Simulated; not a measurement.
# InNd3Fe, a composed functional: a self-consistent calculation at fixed positions

Program: an electronic-structure code (development build), plane waves with its own PAW datasets. The cell is a known structure type with other elements put in, at an estimated volume. It was generated, and needn't be a real material.

## Input

Lengths are in Å, energies in eV and positions fractional. Keys for the starting density, mixing and convergence are left out.

```yaml
crystal:
  lattice:
    - [5.052361, 0.0, 0.0]
    - [0.0, 5.052361, 0.0]
    - [0.0, 0.0, 5.052361]
  atoms:
    - { symbol: In, position: [0.0, 0.0, 0.0] }
    - { symbol: Nd, position: [0.5, 0.5, 0.0] }
    - { symbol: Nd, position: [0.0, 0.5, 0.5] }
    - { symbol: Nd, position: [0.5, 0.0, 0.5] }
    - { symbol: Fe, position: [0.5, 0.5, 0.5] }
kpoints:
  mp_grid: { grid: [4, 4, 4], shift: [0.5, 0.5, 0.5] }
magnetization:
  spin_polarized: false
scf:
  occupations: { method: fermi_dirac, width: 0.0144 }
  lower_state_search: "off"
hamiltonian:
  pseudopotentials: { kind: paw }
  xc:
    exchange: { pbe: { weight: 1.0, kappa: 1.211, mu: 0.1696 } }
    correlation: pbe
basis:
  ecutwfc: 420
```

## Result

- Free energy: -31861.6238 eV per cell, -6372.3248 eV per atom (its zero depends on the PAW datasets)
- Energy extrapolated to zero smearing: -31861.5825 eV per cell
- Valence electrons: 71
- k-points at the start of the run: 4
- Spin: not polarised

Electrons near each atom are the smooth valence density's integral over a sphere (radii in Å: In 1.40, Nd 1.40, Fe 1.40). The spheres may overlap, only waves up to 11 Å⁻¹ are summed, and the values aren't ionic charges.

| Atom | Electrons |
|---|---|
| In 1 | 11.44 |
| Nd 2 | 11.74 |
| Nd 3 | 11.74 |
| Nd 4 | 11.74 |
| Fe 5 | 16.48 |

Long-wave Fourier components of the smooth valence density, as its integral over the cell times exp(-iG·r), in electrons:

| h k l | d, Å | Re | Im |
|---|---|---|---|
| 0 0 1 | 5.052 | -14.0 | 0.00 |
| 0 1 0 | 5.052 | -14.0 | 0.00 |
| 1 0 0 | 5.052 | -14.0 | 0.00 |
| 0 1 1 | 3.573 | 13.4 | 0.00 |
| 0 1 -1 | 3.573 | 13.4 | 0.00 |
| 1 0 1 | 3.573 | 13.4 | 0.00 |
| 1 0 -1 | 3.573 | 13.4 | 0.00 |
| 1 1 0 | 3.573 | 13.4 | 0.00 |
| 1 -1 0 | 3.573 | 13.4 | 0.00 |
| 1 1 1 | 2.917 | 14.9 | 0.00 |
| 1 1 -1 | 2.917 | 14.9 | 0.00 |
| 1 -1 1 | 2.917 | 14.9 | 0.00 |
| 1 -1 -1 | 2.917 | 14.9 | 0.00 |
| 0 0 2 | 2.526 | 31.9 | 0.00 |

This state isn't known to be the ground state.
